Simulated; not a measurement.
# ScP2O8, r2SCAN: a self-consistent calculation at fixed positions

Program: an electronic-structure code (development build), plane waves with its own PAW datasets. The cell is a crystal's, with a point defect. It was generated, and needn't be a real material.

## Input

Lengths are in Å, energies in eV and positions fractional. Keys for the starting density, mixing and convergence are left out.

```yaml
crystal:
  lattice:
    - [-3.394128, 3.403425, 2.979569]
    - [3.393782, -3.380211, 2.952833]
    - [3.340259, 3.326342, -2.953224]
  atoms:
    - { symbol: Sc, position: [0.132079, 0.888386, 0.230007] }
    - { symbol: P, position: [0.606613, 0.382953, 0.237068] }
    - { symbol: P, position: [0.363865, 0.58503, 0.732442] }
    - { symbol: O, position: [0.238149, 0.188096, 0.078502] }
    - { symbol: O, position: [0.226782, 0.682059, 0.960736] }
    - { symbol: O, position: [0.656422, 0.256954, 0.434847] }
    - { symbol: O, position: [0.223758, 0.259917, 0.561502] }
    - { symbol: O, position: [0.707629, 0.792252, 0.913227] }
    - { symbol: O, position: [0.756654, 0.69521, 0.445286] }
    - { symbol: O, position: [0.372684, 0.785138, 0.543529] }
    - { symbol: O, position: [0.80382, 0.347839, 0.071761] }
kpoints:
  mp_grid: { grid: [4, 4, 4], shift: [0.0, 0.0, 0.5] }
magnetization:
  spin_polarized: false
scf:
  occupations: { method: fermi_dirac }
  lower_state_search: "off"
hamiltonian:
  pseudopotentials: { kind: paw }
  xc: r2scan
total_charge: 1
basis:
  ecutwfc: 500
```

## Result

- Free energy: -8208.2382 eV per cell, -746.2035 eV per atom (its zero depends on the PAW datasets)
- Energy extrapolated to zero smearing: -8208.0522 eV per cell
- Valence electrons: 68
- k-points at the start of the run: 32
- Spin: not polarised

Electrons near each atom are the smooth valence density's integral over a sphere (radii in Å: Sc 1.40, P 1.39, O 0.95). The spheres may overlap, only waves up to 11 Å⁻¹ are summed, and the values aren't ionic charges.

| Atom | Electrons |
|---|---|
| Sc 1 | 9.71 |
| P 2 | 9.27 |
| P 3 | 8.17 |
| O 4 | 5.68 |
| O 5 | 5.59 |
| O 6 | 5.75 |
| O 7 | 5.88 |
| O 8 | 5.73 |
| O 9 | 5.76 |
| O 10 | 5.49 |
| O 11 | 5.52 |

Long-wave Fourier components of the smooth valence density, as its integral over the cell times exp(-iG·r), in electrons:

| h k l | d, Å | Re | Im |
|---|---|---|---|
| 1 -1 0 | 4.798 | 2.14 | -8.31 |
| 0 0 1 | 4.722 | 0.15 | -9.34 |
| 1 0 0 | 4.467 | -2.46 | -5.95 |
| 1 0 -1 | 4.451 | 4.74 | 4.11 |
| 0 1 0 | 4.451 | -1.19 | 4.79 |
| 0 1 -1 | 4.433 | 5.92 | 6.15 |
| 1 -1 -1 | 3.367 | 13.7 | -0.77 |
| 1 -1 1 | 3.365 | -18.0 | 1.92 |
| 1 1 -1 | 2.966 | 4.15 | 8.03 |
| 2 -1 0 | 2.705 | 4.62 | -5.50 |
| 2 -1 -1 | 2.703 | -7.72 | -3.55 |
| 1 -2 0 | 2.695 | 8.86 | -2.08 |
| 1 -2 1 | 2.690 | 3.83 | 1.48 |
| 1 0 1 | 2.678 | 6.73 | -5.83 |

This state isn't known to be the ground state.
